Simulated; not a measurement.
# LaAs, PBE: a self-consistent calculation at fixed positions

Program: an electronic-structure code (development build), plane waves with its own PAW datasets. The cell is a known structure type with other elements put in, at an estimated volume. It was generated, and needn't be a real material.

## Input

Lengths are in Å, energies in eV and positions fractional. Keys for the starting density, mixing and convergence are left out.

```yaml
crystal:
  lattice:
    - [0.0, 3.044728, 3.044728]
    - [3.044728, 0.0, 3.044728]
    - [3.044728, 3.044728, 0.0]
  atoms:
    - { symbol: La, position: [0.0, 0.0, 0.0] }
    - { symbol: As, position: [0.5, 0.5, 0.5] }
kpoints:
  mp_grid: { grid: [5, 5, 5], shift: [0.0, 0.0, 0.0] }
magnetization:
  spin_polarized: false
scf:
  occupations: { method: fermi_dirac }
  lower_state_search: "off"
hamiltonian:
  pseudopotentials: { kind: paw }
  xc: pbe
basis:
  ecutwfc: 420
```

## Result

- Free energy: -11109.3188 eV per cell, -5554.6594 eV per atom (its zero depends on the PAW datasets)
- Energy extrapolated to zero smearing: -11109.3089 eV per cell
- Valence electrons: 26
- k-points at the start of the run: 10
- Spin: not polarised

Electrons near each atom are the smooth valence density's integral over a sphere (radii in Å: La 1.40, As 1.40). The spheres may overlap, only waves up to 11 Å⁻¹ are summed, and the values aren't ionic charges.

| Atom | Electrons |
|---|---|
| La 1 | 8.20 |
| As 2 | 14.20 |

Long-wave Fourier components of the smooth valence density, as its integral over the cell times exp(-iG·r), in electrons:

| h k l | d, Å | Re | Im |
|---|---|---|---|
| 0 0 1 | 3.516 | -6.09 | 0.00 |
| 0 1 0 | 3.516 | -6.09 | 0.00 |
| 1 0 0 | 3.516 | -6.09 | 0.00 |
| 1 1 1 | 3.516 | -6.09 | 0.00 |
| 0 1 1 | 3.045 | 14.3 | 0.00 |
| 1 0 1 | 3.045 | 14.3 | 0.00 |
| 1 1 0 | 3.045 | 14.3 | 0.00 |
| 0 1 -1 | 2.153 | 9.49 | 0.00 |
| 1 0 -1 | 2.153 | 9.49 | 0.00 |
| 1 1 2 | 2.153 | 9.49 | 0.00 |
| 1 2 1 | 2.153 | 9.49 | 0.00 |
| 1 -1 0 | 2.153 | 9.49 | 0.00 |
| 2 1 1 | 2.153 | 9.49 | 0.00 |
| 0 1 2 | 1.836 | -5.45 | 0.00 |

This state isn't known to be the ground state.
